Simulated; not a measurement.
# F12Sb2Cd, PBE: a self-consistent calculation at fixed positions

Program: an electronic-structure code (development build), plane waves with its own PAW datasets. The cell is a slab in vacuum. It was generated, and needn't be a real material.

## Input

Lengths are in Å, energies in eV and positions fractional. Keys for the starting density, mixing and convergence are left out.

```yaml
crystal:
  lattice:
    - [9.095105, 0.0, 0.0]
    - [0.171206, 5.165601, 0.0]
    - [0.0, 0.0, 17.531821]
  atoms:
    - { symbol: F, position: [0.360611, 0.717344, 0.234149] }
    - { symbol: F, position: [0.828859, 0.83983, 0.101546] }
    - { symbol: F, position: [0.3573, 0.312795, 0.116004] }
    - { symbol: F, position: [0.855795, 0.23545, 0.231198] }
    - { symbol: F, position: [0.189279, 0.869503, 0.108588] }
    - { symbol: F, position: [0.997479, 0.71938, 0.228675] }
    - { symbol: F, position: [0.514288, 0.177977, 0.233566] }
    - { symbol: F, position: [0.69087, 0.400052, 0.097574] }
    - { symbol: Sb, position: [0.32596, 0.024435, 0.174988] }
    - { symbol: Sb, position: [0.876753, 0.557003, 0.167115] }
    - { symbol: F, position: [0.491493, 0.866689, 0.1046] }
    - { symbol: F, position: [0.698577, 0.715177, 0.234301] }
    - { symbol: F, position: [0.202691, 0.188213, 0.225052] }
    - { symbol: F, position: [0.011688, 0.383493, 0.099828] }
    - { symbol: Cd, position: [0.532241, 0.551708, 0.048108] }
kpoints:
  mp_grid: { grid: [2, 4, 1], shift: [0.5, 0.5, 0.0] }
magnetization:
  spin_polarized: false
scf:
  occupations: { method: fermi_dirac }
  lower_state_search: "off"
hamiltonian:
  pseudopotentials: { kind: paw }
  xc: pbe
basis:
  ecutwfc: 420
```

## Result

- Free energy: -30917.6570 eV per cell, -2061.1771 eV per atom (its zero depends on the PAW datasets)
- Energy extrapolated to zero smearing: -30917.6438 eV per cell
- Valence electrons: 134
- k-points at the start of the run: 4
- Spin: not polarised

Electrons near each atom are the smooth valence density's integral over a sphere (radii in Å: F 0.96, Sb 1.40, Cd 1.40). The spheres may overlap, only waves up to 11 Å⁻¹ are summed, and the values aren't ionic charges.

| Atom | Electrons |
|---|---|
| F 1 | 6.68 |
| F 2 | 6.71 |
| F 3 | 6.78 |
| F 4 | 6.62 |
| F 5 | 6.72 |
| F 6 | 6.78 |
| F 7 | 6.58 |
| F 8 | 6.77 |
| Sb 9 | 14.76 |
| Sb 10 | 13.89 |
| F 11 | 6.76 |
| F 12 | 6.58 |
| F 13 | 6.92 |
| F 14 | 6.69 |
| Cd 15 | 19.02 |

Long-wave Fourier components of the smooth valence density, as the integral over the cell of the density times exp(-iG·r), in electrons:

| h k l | d, Å | Re | Im |
|---|---|---|---|
| 0 0 1 | 17.532 | 70.3 | -98.8 |
| 1 0 0 | 9.090 | -16.0 | 2.02 |
| 0 0 2 | 8.766 | -29.3 | -82.6 |
| 1 0 1 | 8.070 | -16.3 | 7.05 |
| 1 0 -1 | 8.070 | -14.0 | -0.96 |
| 1 0 2 | 6.310 | -14.4 | 12.9 |
| 1 0 -2 | 6.310 | -13.7 | -1.53 |
| 0 0 3 | 5.844 | -42.7 | -11.0 |
| 0 1 0 | 5.166 | -13.7 | 9.35 |
| 0 1 1 | 4.955 | -10.5 | 8.94 |
| 0 1 -1 | 4.955 | -20.0 | 4.84 |
| 1 0 3 | 4.916 | -8.50 | 18.7 |
| 1 0 -3 | 4.916 | -16.5 | -4.69 |
| 1 1 0 | 4.556 | -9.46 | -26.5 |

This state isn't known to be the ground state.
